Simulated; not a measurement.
# Cd2TiO6, r2SCAN +U: a self-consistent calculation at fixed positions

Program: an electronic-structure code (development build), plane waves with its own PAW datasets. The cell is a crystal's, with a point defect. It was generated, and needn't be a real material.

## Input

Lengths are in Å, energies in eV and positions fractional. Keys for the starting density, mixing and convergence are left out.

```yaml
crystal:
  lattice:
    - [2.378454, -1.739537, -4.439067]
    - [-0.020265, 2.969672, -4.465465]
    - [3.53886, 1.748417, 4.4722]
  atoms:
    - { symbol: Cd, position: [0.354701, 0.39541, 0.086092] }
    - { symbol: Cd, position: [0.658732, 0.649599, 0.9392] }
    - { symbol: Ti, position: [0.131512, 0.141031, 0.461564] }
    - { symbol: O, position: [0.537294, 0.002848, 0.836357] }
    - { symbol: O, position: [0.214193, 0.553627, 0.745239] }
    - { symbol: O, position: [0.97265, 0.306676, 0.780529] }
    - { symbol: O, position: [0.474056, 0.009223, 0.250677] }
    - { symbol: O, position: [0.759591, 0.451883, 0.235046] }
    - { symbol: O, position: [0.019267, 0.71249, 0.207732] }
kpoints:
  mp_grid: { grid: [4, 4, 4], shift: [0.5, 0.0, 0.0] }
magnetization:
  spin_polarized: true
scf:
  occupations: { method: gaussian, width: 0.0731 }
hamiltonian:
  pseudopotentials: { kind: paw }
  xc: r2scan
  hubbard:
    projectors: all-electron-ortho-atomic
    sites: [{ species: Ti, l: d, u_eff: 3.13 }]
    double_counting: amf
basis:
  ecutwfc: 500
```

## Result

- Free energy: -22440.9304 eV per cell, -2493.4367 eV per atom (its zero depends on the PAW datasets)
- Energy extrapolated to zero smearing: -22440.9271 eV per cell
- Valence electrons: 88
- k-points at the start of the run: 32
- Spin: collinear
- Total spin moment of the cell: about 4.0 μB

Electrons near each atom are the smooth valence density's integral over a sphere (radii in Å: Cd 1.40, Ti 1.40, O 0.95). The spheres may overlap, only waves up to 11 Å⁻¹ are summed, and the values aren't ionic charges. The spin moments are the program's own, from other spheres that don't overlap.

| Atom | Electrons | Spin moment, μB |
|---|---|---|
| Cd 1 | 19.47 | 0.22 |
| Cd 2 | 19.49 | 0.22 |
| Ti 3 | 10.49 | -0.21 |
| O 4 | 5.60 | 0.63 |
| O 5 | 5.42 | 0.85 |
| O 6 | 5.63 | 0.54 |
| O 7 | 5.44 | 0.75 |
| O 8 | 5.54 | 0.53 |
| O 9 | 5.72 | 0.40 |

Eigenvalues of the Hubbard occupation matrices (spin up; spin down):

- Ti 3 3d: 0.10 0.11 0.12 0.26 0.28; 0.14 0.17 0.19 0.35 0.35

Long-wave Fourier components of the smooth valence density, as its integral over the cell times exp(-iG·r), in electrons:

| h k l | d, Å | Re | Im |
|---|---|---|---|
| 0 0 1 | 5.062 | 26.7 | -5.32 |
| 1 1 -1 | 4.457 | -17.0 | 10.9 |
| 0 1 0 | 4.393 | -19.2 | -3.72 |
| 1 0 0 | 4.387 | -10.9 | -4.88 |
| 0 1 -1 | 3.964 | -17.5 | 9.51 |
| 1 1 0 | 3.943 | -16.4 | -6.30 |
| 1 0 -1 | 3.917 | -15.7 | 6.72 |
| 1 1 -2 | 2.956 | -24.1 | -0.97 |
| 1 0 1 | 2.926 | -23.4 | 9.04 |
| 0 1 1 | 2.911 | -23.0 | 8.80 |
| 1 2 -1 | 2.681 | 23.6 | -4.35 |
| 2 1 -1 | 2.664 | 21.5 | -1.02 |
| 1 -1 0 | 2.642 | 15.6 | 2.03 |
| 0 1 -2 | 2.552 | 5.26 | -10.1 |

This state isn't known to be the ground state.
